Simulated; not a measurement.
# Sr4Sn2S8, r2SCAN: a self-consistent calculation at fixed positions

Program: an electronic-structure code (development build), plane waves with its own PAW datasets. The cell is strained, with displaced atoms. It was generated, and needn't be a real material.

## Input

Lengths are in Å, energies in eV and positions fractional. Keys for the starting density, mixing and convergence are left out.

```yaml
crystal:
  lattice:
    - [-10.06394, 0.015847, -0.009634]
    - [0.011686, -5.176037, 3.752723]
    - [-0.004691, 5.153297, 3.720351]
  atoms:
    - { symbol: Sr, position: [0.978462, 0.206772, 0.201132] }
    - { symbol: Sr, position: [0.514931, 0.19682, 0.204275] }
    - { symbol: Sr, position: [0.75772, 0.487355, 0.915928] }
    - { symbol: Sr, position: [0.242399, 0.872392, 0.449309] }
    - { symbol: Sn, position: [0.748938, 0.880166, 0.449002] }
    - { symbol: Sn, position: [0.281346, 0.460789, 0.893023] }
    - { symbol: S, position: [0.928583, 0.10241, 0.613007] }
    - { symbol: S, position: [0.051199, 0.657346, 0.097906] }
    - { symbol: S, position: [0.575563, 0.151141, 0.677748] }
    - { symbol: S, position: [0.41503, 0.664677, 0.126532] }
    - { symbol: S, position: [0.761161, 0.524311, 0.408386] }
    - { symbol: S, position: [0.258104, 0.377804, 0.530433] }
    - { symbol: S, position: [0.739704, 0.968839, 0.135912] }
    - { symbol: S, position: [0.265209, 0.059655, 0.947937] }
kpoints:
  mp_grid: { grid: [2, 3, 3], shift: [0.0, 0.0, 0.5] }
magnetization:
  spin_polarized: false
scf:
  occupations: { method: fermi_dirac }
  lower_state_search: "off"
hamiltonian:
  pseudopotentials: { kind: paw }
  xc: r2scan
basis:
  ecutwfc: 500
```

## Result

- Free energy: -33563.4902 eV per cell, -2397.3922 eV per atom (its zero depends on the PAW datasets)
- Energy extrapolated to zero smearing: -33563.4902 eV per cell
- Valence electrons: 116
- k-points at the start of the run: 10
- Spin: not polarised

Electrons near each atom are the smooth valence density's integral over a sphere (radii in Å: Sr 1.40, Sn 1.40, S 1.32). The spheres may overlap, only waves up to 11 Å⁻¹ are summed, and the values aren't ionic charges.

| Atom | Electrons |
|---|---|
| Sr 1 | 7.99 |
| Sr 2 | 8.03 |
| Sr 3 | 7.99 |
| Sr 4 | 8.01 |
| Sn 5 | 12.63 |
| Sn 6 | 12.54 |
| S 7 | 5.41 |
| S 8 | 5.26 |
| S 9 | 5.31 |
| S 10 | 5.61 |
| S 11 | 5.50 |
| S 12 | 5.46 |
| S 13 | 5.62 |
| S 14 | 5.27 |

Long-wave Fourier components of the smooth valence density, as the integral over the cell of the density times exp(-iG·r), in electrons:

| h k l | d, Å | Re | Im |
|---|---|---|---|
| 1 0 0 | 10.064 | -1.97 | 2.61 |
| 0 1 0 | 6.072 | 2.26 | -6.93 |
| 0 0 1 | 6.037 | 2.48 | -12.3 |
| 1 -1 0 | 5.207 | 4.40 | 8.81 |
| 1 1 0 | 5.191 | -2.12 | 13.1 |
| 1 0 1 | 5.178 | 5.92 | -13.8 |
| 1 0 -1 | 5.176 | -11.4 | -9.70 |
| 0 1 -1 | 5.165 | -24.9 | 3.25 |
| 2 0 0 | 5.032 | -28.2 | 7.12 |
| 1 -1 1 | 4.601 | -3.36 | 1.09 |
| 1 1 -1 | 4.589 | 4.42 | -0.31 |
| 2 -1 0 | 3.881 | 5.78 | 10.5 |
| 2 1 0 | 3.868 | 7.37 | -20.6 |
| 2 0 1 | 3.866 | 7.09 | -7.85 |

This state isn't known to be the ground state.
